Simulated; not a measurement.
# Ni2C2Tl6, PBE: a self-consistent calculation at fixed positions

Program: an electronic-structure code (development build), plane waves with its own PAW datasets. The cell is a known structure type with other elements put in, at an estimated volume. It was generated, and needn't be a real material.

## Input

Lengths are in Å, energies in eV and positions fractional. Keys for the starting density, mixing and convergence are left out.

```yaml
crystal:
  lattice:
    - [6.379229, 0.0, 0.0]
    - [-3.189614, 5.524575, 0.0]
    - [-3.189614, 1.84152, 6.794168]
  atoms:
    - { symbol: Ni, position: [0.0, 0.0, 0.0] }
    - { symbol: Ni, position: [0.5, 0.5, 0.5] }
    - { symbol: C, position: [0.25, 0.75, 0.75] }
    - { symbol: C, position: [0.75, 0.25, 0.25] }
    - { symbol: Tl, position: [0.9701, 0.4701, 0.75] }
    - { symbol: Tl, position: [0.5299, 0.75, 0.75] }
    - { symbol: Tl, position: [0.25, 0.0299, 0.75] }
    - { symbol: Tl, position: [0.0299, 0.5299, 0.25] }
    - { symbol: Tl, position: [0.4701, 0.25, 0.25] }
    - { symbol: Tl, position: [0.75, 0.9701, 0.25] }
kpoints:
  mp_grid: { grid: [4, 4, 3], shift: [0.0, 0.0, 0.0] }
magnetization:
  spin_polarized: false
scf:
  occupations: { method: fermi_dirac }
  lower_state_search: "off"
hamiltonian:
  pseudopotentials: { kind: paw }
  xc: pbe
basis:
  ecutwfc: 420
```

## Result

- Free energy: -80824.9117 eV per cell, -8082.4912 eV per atom (its zero depends on the PAW datasets)
- Energy extrapolated to zero smearing: -80824.8312 eV per cell
- Valence electrons: 122
- k-points at the start of the run: 17
- Spin: not polarised

Electrons near each atom are the smooth valence density's integral over a sphere (radii in Å: Ni 1.38, C 1.06, Tl 1.40). The spheres may overlap, only waves up to 11 Å⁻¹ are summed, and the values aren't ionic charges.

| Atom | Electrons |
|---|---|
| Ni 1 | 17.23 |
| Ni 2 | 17.23 |
| C 3 | 4.74 |
| C 4 | 4.74 |
| Tl 5 | 11.74 |
| Tl 6 | 11.74 |
| Tl 7 | 11.74 |
| Tl 8 | 11.74 |
| Tl 9 | 11.74 |
| Tl 10 | 11.74 |

Long-wave Fourier components of the smooth valence density, as its integral over the cell times exp(-iG·r), in electrons:

| h k l | d, Å | Re | Im |
|---|---|---|---|
| 0 1 1 | 4.857 | 13.2 | 0.00 |
| 1 0 -1 | 4.857 | 13.2 | 0.00 |
| 1 -1 0 | 4.857 | 13.2 | 0.00 |
| 0 1 -1 | 3.746 | 46.2 | 0.00 |
| 1 0 1 | 3.746 | 46.2 | 0.00 |
| 1 -1 -2 | 3.746 | 46.2 | 0.00 |
| 0 0 2 | 3.397 | -23.6 | 0.00 |
| 1 1 0 | 3.190 | 14.3 | 0.00 |
| 1 -2 -1 | 3.190 | 14.3 | 0.00 |
| 2 -1 -1 | 3.190 | 14.3 | 0.00 |
| 1 1 1 | 2.887 | 30.8 | 0.00 |
| 1 1 -1 | 2.887 | -30.8 | 0.00 |
| 1 -2 0 | 2.887 | 30.8 | 0.00 |
| 1 -2 -2 | 2.887 | -30.8 | 0.00 |

This state isn't known to be the ground state.
